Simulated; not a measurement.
# Se2V2Be, r2SCAN: a self-consistent calculation at fixed positions

Program: an electronic-structure code (development build), plane waves with its own PAW datasets. The cell is a crystal's, with a point defect. It was generated, and needn't be a real material.

## Input

Lengths are in Å, energies in eV and positions fractional. Keys for the starting density, mixing and convergence are left out.

```yaml
crystal:
  lattice:
    - [1.915474, 3.215015, 0.009274]
    - [-1.801545, 3.149239, 0.085053]
    - [-0.123979, 0.0891, 6.019586]
  atoms:
    - { symbol: Se, position: [0.99625, 0.988772, 0.995088] }
    - { symbol: Se, position: [0.021338, 0.973041, 0.504976] }
    - { symbol: V, position: [0.333876, 0.336884, 0.256166] }
    - { symbol: V, position: [0.669149, 0.666625, 0.752359] }
    - { symbol: Be, position: [0.360419, 0.233218, 0.902437] }
kpoints:
  mp_grid: { grid: [6, 6, 3], shift: [0.0, 0.0, 0.5] }
magnetization:
  spin_polarized: false
scf:
  occupations: { method: cold, width: 0.0239 }
  lower_state_search: "off"
hamiltonian:
  pseudopotentials: { kind: paw }
  xc: r2scan
basis:
  ecutwfc: 500
```

## Result

- Free energy: -16881.2041 eV per cell, -3376.2408 eV per atom (its zero depends on the PAW datasets)
- Energy extrapolated to zero smearing: -16881.2040 eV per cell
- Valence electrons: 60
- k-points at the start of the run: 56
- Spin: not polarised

Electrons near each atom are the smooth valence density's integral over a sphere (radii in Å: Se 1.40, V 1.40, Be 1.31). The spheres may overlap, only waves up to 11 Å⁻¹ are summed, and the values aren't ionic charges.

| Atom | Electrons |
|---|---|
| Se 1 | 15.63 |
| Se 2 | 15.37 |
| V 3 | 12.22 |
| V 4 | 12.48 |
| Be 5 | 3.10 |

Long-wave Fourier components of the smooth valence density, as its integral over the cell times exp(-iG·r), in electrons:

| h k l | d, Å | Re | Im |
|---|---|---|---|
| 0 0 1 | 6.014 | 0.95 | 1.80 |
| 1 0 0 | 3.259 | 13.5 | -1.86 |
| 1 1 0 | 3.179 | 13.2 | 2.09 |
| 0 1 0 | 3.156 | 13.6 | 2.03 |
| 0 0 2 | 3.007 | 5.22 | 1.53 |
| 1 0 -1 | 2.890 | 13.6 | 1.15 |
| 0 1 1 | 2.855 | -13.3 | -0.25 |
| 1 1 1 | 2.847 | 13.3 | 0.50 |
| 1 0 1 | 2.840 | -13.9 | 2.18 |
| 1 1 -1 | 2.776 | -13.9 | 0.46 |
| 0 1 -1 | 2.738 | 13.4 | -1.98 |
| 0 1 2 | 2.235 | 24.1 | 1.54 |
| 1 0 -2 | 2.233 | 23.3 | -0.66 |
| 1 1 2 | 2.219 | 23.1 | 0.55 |

This state isn't known to be the ground state.
